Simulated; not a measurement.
# Lu2Zn2, a composed functional: a self-consistent calculation at fixed positions

Program: an electronic-structure code (development build), plane waves with its own PAW datasets. The cell is strained, with displaced atoms. It was generated, and needn't be a real material.

## Input

Lengths are in Å, energies in eV and positions fractional. Keys for the starting density, mixing and convergence are left out.

```yaml
crystal:
  lattice:
    - [3.738207, -0.125884, -3.618746]
    - [-0.011519, 3.488193, 0.114365]
    - [3.588595, 0.102846, 3.469134]
  atoms:
    - { symbol: Lu, position: [0.004576, 0.003353, 0.972799] }
    - { symbol: Lu, position: [0.48854, 0.016342, 0.51895] }
    - { symbol: Zn, position: [0.005282, 0.491732, 0.506027] }
    - { symbol: Zn, position: [0.4849, 0.523904, 0.991686] }
kpoints:
  mp_grid: { grid: [2, 4, 2], shift: [0, 0, 0] }
magnetization:
  spin_polarized: false
scf:
  occupations: { method: fermi_dirac, width: 0.0638 }
hamiltonian:
  pseudopotentials: { kind: paw }
  xc:
    exchange: pbe
    correlation: pbe
    exx: [{ coeff: 0.357, omega: 0.905 }, { coeff: 0.061 }]
basis:
  ecutwfc: 420
```

## Result

The hybrid ran on the mesh above. Its free energy and density were then corrected to a 4×5×4 mesh, by adding the change that a PBE run showed between the two meshes.

- Free energy: -36101.3695 eV per cell, -9025.3424 eV per atom (its zero depends on the PAW datasets)
- Valence electrons: 74
- k-points at the start of the run: 12
- Spin: not polarised

Electrons near each atom are the smooth valence density's integral over a sphere (radii in Å: Lu 1.40, Zn 1.40). The spheres may overlap, only waves up to 11 Å⁻¹ are summed, and the values aren't ionic charges.

| Atom | Electrons |
|---|---|
| Lu 1 | 22.80 |
| Lu 2 | 22.79 |
| Zn 3 | 11.26 |
| Zn 4 | 11.25 |

Long-wave Fourier components of the smooth valence density, as its integral over the cell times exp(-iG·r), in electrons:

| h k l | d, Å | Re | Im |
|---|---|---|---|
| 1 0 0 | 5.195 | 0.09 | -3.53 |
| 0 0 1 | 4.985 | -0.17 | 7.10 |
| 1 0 1 | 3.661 | 19.1 | 1.09 |
| 1 0 -1 | 3.536 | 18.2 | -0.60 |
| 0 1 0 | 3.483 | 18.7 | -1.40 |
| 1 -1 0 | 2.963 | 0.04 | -0.33 |
| 0 1 1 | 2.914 | 0.26 | 7.13 |
| 1 1 0 | 2.827 | -0.03 | -0.95 |
| 0 1 -1 | 2.799 | -0.17 | -1.00 |
| 2 0 0 | 2.597 | 46.4 | 2.30 |
| 1 -1 -1 | 2.566 | 45.3 | 2.84 |
| 1 -1 1 | 2.529 | 45.2 | 4.63 |
| 1 1 1 | 2.518 | 45.4 | -0.60 |
| 0 0 2 | 2.493 | 44.1 | 1.72 |

This state isn't known to be the ground state.
